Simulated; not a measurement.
# In2O4H2, a composed functional: a self-consistent calculation at fixed positions

Program: an electronic-structure code (development build), plane waves with its own PAW datasets. The cell is a known structure type with other elements put in, at an estimated volume. It was generated, and needn't be a real material.

## Input

Lengths are in Å, energies in eV and positions fractional. Keys for the starting density, mixing and convergence are left out.

```yaml
crystal:
  lattice:
    - [5.088355, 0.0, 0.0]
    - [0.0, 4.558552, 0.0]
    - [0.0, 0.0, 3.057137]
  atoms:
    - { symbol: In, position: [0.0, 0.27452, 0.0] }
    - { symbol: In, position: [0.5, 0.72548, 0.5] }
    - { symbol: O, position: [0.342, 0.4985, 0.0] }
    - { symbol: O, position: [0.842, 0.5015, 0.5] }
    - { symbol: O, position: [0.64559, 0.99916, 0.0] }
    - { symbol: O, position: [0.14559, 0.00084, 0.5] }
    - { symbol: H, position: [0.527874, 0.18762, 0.0] }
    - { symbol: H, position: [0.027874, 0.81238, 0.5] }
kpoints:
  mp_grid: { grid: [2, 3, 4], shift: [0, 0, 0] }
magnetization:
  spin_polarized: false
scf:
  occupations: { method: fermi_dirac, width: 0.0499 }
hamiltonian:
  pseudopotentials: { kind: paw }
  xc:
    exchange: hjs_pbesol
    correlation: pbesol
    exx: { coeff: 0.158, omega: 0.208 }
basis:
  ecutwfc: 420
```

## Result

The hybrid ran on the mesh above. Its free energy and density were then corrected to a 4×4×6 mesh, by adding the change that a PBEsol run showed between the two meshes.

- Free energy: -13360.3437 eV per cell, -1670.0430 eV per atom (its zero depends on the PAW datasets)
- Valence electrons: 52
- k-points at the start of the run: 12
- Spin: not polarised

Electrons near each atom are the smooth valence density's integral over a sphere (radii in Å: In 1.40, O 0.95, H 0.66). The spheres may overlap, only waves up to 11 Å⁻¹ are summed, and the values aren't ionic charges.

| Atom | Electrons |
|---|---|
| In 1 | 12.13 |
| In 2 | 12.13 |
| O 3 | 5.84 |
| O 4 | 5.84 |
| O 5 | 5.90 |
| O 6 | 5.90 |
| H 7 | 0.88 |
| H 8 | 0.88 |

Long-wave Fourier components of the smooth valence density, as its integral over the cell times exp(-iG·r), in electrons:

| h k l | d, Å | Re | Im |
|---|---|---|---|
| 0 1 0 | 4.559 | -2.59 | 0.00 |
| 1 1 0 | 3.395 | 0.11 | -15.3 |
| 1 -1 0 | 3.395 | -0.11 | 15.3 |
| 1 0 1 | 2.620 | 2.99 | -0.30 |
| 1 0 -1 | 2.620 | 2.99 | -0.30 |
| 2 0 0 | 2.544 | 8.51 | -0.66 |
| 0 1 1 | 2.539 | 0.00 | -13.6 |
| 0 1 -1 | 2.539 | 0.00 | -13.6 |
| 0 2 0 | 2.279 | 2.92 | 0.00 |
| 1 1 1 | 2.272 | -2.48 | 11.7 |
| 1 1 -1 | 2.272 | -2.48 | 11.7 |
| 1 -1 1 | 2.272 | -2.48 | 11.7 |
| 1 -1 -1 | 2.272 | -2.48 | 11.7 |
| 2 1 0 | 2.222 | -0.41 | -13.3 |

This state isn't known to be the ground state.
